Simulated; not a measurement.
# Eu2As6P5, r2SCAN: a self-consistent calculation at fixed positions

Program: an electronic-structure code (development build), plane waves with its own PAW datasets. The cell is a known structure type with other elements put in, at an estimated volume. It was generated, and needn't be a real material.

## Input

Lengths are in Å, energies in eV and positions fractional. Keys for the starting density, mixing and convergence are left out.

```yaml
crystal:
  lattice:
    - [0.0, 4.284784, 0.0]
    - [4.284784, 0.0, 0.0]
    - [2.142392, 2.142392, -12.941742]
  atoms:
    - { symbol: Eu, position: [0.35104, 0.35104, 0.29792] }
    - { symbol: Eu, position: [0.64896, 0.64896, 0.70208] }
    - { symbol: As, position: [0.05232, 0.55232, 0.89536] }
    - { symbol: As, position: [0.55232, 0.05232, 0.89536] }
    - { symbol: As, position: [0.94768, 0.44768, 0.10464] }
    - { symbol: As, position: [0.44768, 0.94768, 0.10464] }
    - { symbol: As, position: [0.75, 0.25, 0.5] }
    - { symbol: As, position: [0.25, 0.75, 0.5] }
    - { symbol: P, position: [0.5, 0.5, 0.0] }
    - { symbol: P, position: [0.1057, 0.1057, 0.7886] }
    - { symbol: P, position: [0.8943, 0.8943, 0.2114] }
    - { symbol: P, position: [0.1971, 0.1971, 0.6058] }
    - { symbol: P, position: [0.8029, 0.8029, 0.3942] }
kpoints:
  mp_grid: { grid: [4, 4, 2], shift: [0.5, 0.5, 0.5] }
magnetization:
  spin_polarized: false
scf:
  occupations: { method: methfessel_paxton, width: 0.0118 }
hamiltonian:
  pseudopotentials: { kind: paw }
  xc: r2scan
basis:
  ecutwfc: 500
```

## Result

- Free energy: -50525.4730 eV per cell, -3886.5748 eV per atom (its zero depends on the PAW datasets)
- Energy extrapolated to zero smearing: -50525.4730 eV per cell
- Valence electrons: 149
- k-points at the start of the run: 16 (the crystal's symmetry wasn't imposed)
- Spin: not polarised

Electrons near each atom are the smooth valence density's integral over a sphere (radii in Å: Eu 1.40, As 1.40, P 1.39). The spheres may overlap, only waves up to 11 Å⁻¹ are summed, and the values aren't ionic charges.

| Atom | Electrons |
|---|---|
| Eu 1 | 14.72 |
| Eu 2 | 14.72 |
| As 3 | 14.18 |
| As 4 | 14.18 |
| As 5 | 14.18 |
| As 6 | 14.18 |
| As 7 | 14.13 |
| As 8 | 14.14 |
| P 9 | 4.80 |
| P 10 | 4.67 |
| P 11 | 4.67 |
| P 12 | 4.67 |
| P 13 | 4.67 |

Long-wave Fourier components of the smooth valence density, as its integral over the cell times exp(-iG·r), in electrons:

| h k l | d, Å | Re | Im |
|---|---|---|---|
| 0 0 1 | 12.942 | 6.90 | 0.00 |
| 0 0 2 | 6.471 | 15.6 | 0.00 |
| 0 0 3 | 4.314 | -22.1 | 0.00 |
| 0 1 0 | 4.227 | -10.8 | 0.01 |
| 0 1 1 | 4.227 | -10.8 | -0.01 |
| 1 0 0 | 4.227 | -10.8 | -0.01 |
| 1 0 1 | 4.227 | -10.8 | 0.01 |
| 0 1 2 | 3.838 | 12.5 | 0.00 |
| 0 1 -1 | 3.838 | 12.5 | 0.00 |
| 1 0 2 | 3.838 | 12.5 | 0.00 |
| 1 0 -1 | 3.838 | 12.5 | 0.00 |
| 0 1 3 | 3.301 | -1.34 | -0.01 |
| 0 1 -2 | 3.301 | -1.35 | 0.01 |
| 1 0 3 | 3.301 | -1.34 | 0.01 |

This state isn't known to be the ground state.
